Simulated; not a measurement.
# Ce2Cr2K2O6, PBE +U: a self-consistent calculation at fixed positions

Program: an electronic-structure code (development build), plane waves with its own PAW datasets. The cell is a known structure type with other elements put in, at an estimated volume. It was generated, and needn't be a real material.

## Input

Lengths are in Å, energies in eV and positions fractional. Keys for the starting density, mixing and convergence are left out.

```yaml
crystal:
  lattice:
    - [0.0, 3.885532, 0.0]
    - [6.479761, -1.942766, 0.0]
    - [1.840437, 0.0, -7.023326]
  atoms:
    - { symbol: Ce, position: [0.65042, 0.30084, 0.92179], spin: 1.0 }
    - { symbol: Ce, position: [0.34958, 0.69916, 0.07821], spin: 1.0 }
    - { symbol: Cr, position: [0.00683, 0.01366, 0.22095], spin: 3.0 }
    - { symbol: Cr, position: [0.99317, 0.98634, 0.77905], spin: 3.0 }
    - { symbol: K, position: [0.35682, 0.71364, 0.5643] }
    - { symbol: K, position: [0.64318, 0.28636, 0.4357] }
    - { symbol: O, position: [0.8305, 0.661, 0.8701] }
    - { symbol: O, position: [0.1695, 0.339, 0.1299] }
    - { symbol: O, position: [0.4943, 0.9886, 0.804] }
    - { symbol: O, position: [0.5057, 0.0114, 0.196] }
    - { symbol: O, position: [0.1525, 0.305, 0.7239] }
    - { symbol: O, position: [0.8475, 0.695, 0.2761] }
kpoints:
  mp_grid: { grid: [5, 3, 3], shift: [0.5, 0.0, 0.0] }
magnetization:
  spin_polarized: true
scf:
  occupations: { method: fermi_dirac }
hamiltonian:
  pseudopotentials: { kind: paw }
  xc: pbe
  hubbard:
    sites:
      - { species: Ce, l: f, u_eff: 6.35 }
      - { species: Cr, l: d, u_eff: 5.94 }
    projectors: all-electron-ortho-atomic
basis:
  ecutwfc: 420
```

## Result

- Free energy: -26391.3899 eV per cell, -2199.2825 eV per atom (its zero depends on the PAW datasets)
- Energy extrapolated to zero smearing: -26391.3898 eV per cell
- Valence electrons: 106
- k-points at the start of the run: 23 (the crystal's symmetry wasn't imposed)
- Spin: collinear
- Total spin moment of the cell: about 0.0 μB

Electrons near each atom are the smooth valence density's integral over a sphere (radii in Å: Ce 1.40, Cr 1.40, K 1.40, O 0.95). The spheres may overlap, only waves up to 11 Å⁻¹ are summed, and the values aren't ionic charges. The spin moments are the program's own, from other spheres that don't overlap.

| Atom | Electrons | Spin moment, μB |
|---|---|---|
| Ce 1 | 9.52 | 0.90 |
| Ce 2 | 9.52 | -0.90 |
| Cr 3 | 13.78 | 2.90 |
| Cr 4 | 13.78 | -2.90 |
| K 5 | 7.91 | 0.00 |
| K 6 | 7.91 | 0.00 |
| O 7 | 5.72 | 0.03 |
| O 8 | 5.72 | -0.03 |
| O 9 | 5.81 | 0.02 |
| O 10 | 5.81 | -0.02 |
| O 11 | 5.69 | 0.02 |
| O 12 | 5.69 | -0.02 |

Long-wave Fourier components of the smooth valence density, as its integral over the cell times exp(-iG·r), in electrons:

| h k l | d, Å | Re | Im |
|---|---|---|---|
| 0 0 1 | 7.023 | 17.4 | 0.00 |
| 0 1 0 | 6.268 | 16.9 | 0.00 |
| 0 1 1 | 5.407 | 5.83 | 0.00 |
| 0 1 -1 | 4.180 | 0.80 | 0.00 |
| 1 0 0 | 3.711 | 6.80 | 0.00 |
| 1 -1 0 | 3.711 | 6.80 | 0.00 |
| 0 0 2 | 3.512 | -22.6 | 0.00 |
| 0 1 2 | 3.460 | -22.3 | 0.00 |
| 1 0 1 | 3.388 | 3.74 | 0.00 |
| 1 -1 -1 | 3.388 | 3.74 | 0.00 |
| 1 0 -1 | 3.184 | 2.91 | 0.00 |
| 1 -1 1 | 3.184 | 2.91 | 0.00 |
| 0 2 1 | 3.177 | 1.23 | 0.00 |
| 0 2 0 | 3.134 | -0.80 | 0.00 |

This state isn't known to be the ground state. An open f shell has many self-consistent states, and a run often ends in a higher one.
